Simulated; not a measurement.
# Sn4Hf4, PBE: a self-consistent calculation at fixed positions

Program: an electronic-structure code (development build), plane waves with its own PAW datasets. The cell is strained, with displaced atoms. It was generated, and needn't be a real material.

## Input

Lengths are in Å, energies in eV and positions fractional. Keys for the starting density, mixing and convergence are left out.

```yaml
crystal:
  lattice:
    - [5.695519, 0.094497, -0.084101]
    - [0.094497, 5.655008, 0.149314]
    - [-0.084101, 0.149314, 5.548829]
  atoms:
    - { symbol: Sn, position: [0.824684, 0.838899, 0.846127] }
    - { symbol: Sn, position: [0.653813, 0.166628, 0.306067] }
    - { symbol: Sn, position: [0.351526, 0.67218, 0.170885] }
    - { symbol: Sn, position: [0.131536, 0.361127, 0.648674] }
    - { symbol: Hf, position: [0.136961, 0.159128, 0.164532] }
    - { symbol: Hf, position: [0.367444, 0.813114, 0.652889] }
    - { symbol: Hf, position: [0.663527, 0.383983, 0.863742] }
    - { symbol: Hf, position: [0.827986, 0.655583, 0.34623] }
kpoints:
  mp_grid: { grid: [3, 3, 3], shift: [0.5, 0.5, 0.0] }
magnetization:
  spin_polarized: false
scf:
  occupations: { method: fermi_dirac }
  lower_state_search: "off"
hamiltonian:
  pseudopotentials: { kind: paw }
  xc: pbe
basis:
  ecutwfc: 420
```

## Result

- Free energy: -86983.0779 eV per cell, -10872.8847 eV per atom (its zero depends on the PAW datasets)
- Energy extrapolated to zero smearing: -86982.9646 eV per cell
- Valence electrons: 160
- k-points at the start of the run: 14
- Spin: not polarised

Electrons near each atom are the smooth valence density's integral over a sphere (radii in Å: Sn 1.40, Hf 1.40). The spheres may overlap, only waves up to 11 Å⁻¹ are summed, and the values aren't ionic charges.

| Atom | Electrons |
|---|---|
| Sn 1 | 12.48 |
| Sn 2 | 12.48 |
| Sn 3 | 12.49 |
| Sn 4 | 12.45 |
| Hf 5 | 23.89 |
| Hf 6 | 23.97 |
| Hf 7 | 24.05 |
| Hf 8 | 24.02 |

Long-wave Fourier components of the smooth valence density, as its integral over the cell times exp(-iG·r), in electrons:

| h k l | d, Å | Re | Im |
|---|---|---|---|
| 1 0 0 | 5.691 | -1.92 | 7.59 |
| 0 1 0 | 5.646 | -9.66 | 6.73 |
| 0 0 1 | 5.541 | 1.79 | -4.64 |
| 1 1 0 | 4.079 | 1.03 | -30.5 |
| 0 1 1 | 4.066 | -6.68 | -28.0 |
| 1 0 -1 | 4.034 | -0.01 | 23.4 |
| 1 -1 0 | 3.941 | 3.72 | -9.15 |
| 1 0 1 | 3.909 | -0.11 | -13.7 |
| 0 1 -1 | 3.852 | 7.50 | -14.6 |
| 1 1 1 | 3.312 | 21.9 | 16.4 |
| 1 -1 -1 | 3.305 | 21.6 | 14.1 |
| 1 1 -1 | 3.259 | 18.6 | -17.8 |
| 1 -1 1 | 3.125 | 13.1 | -24.6 |
| 2 0 0 | 2.845 | -31.3 | -2.02 |

This state isn't known to be the ground state.
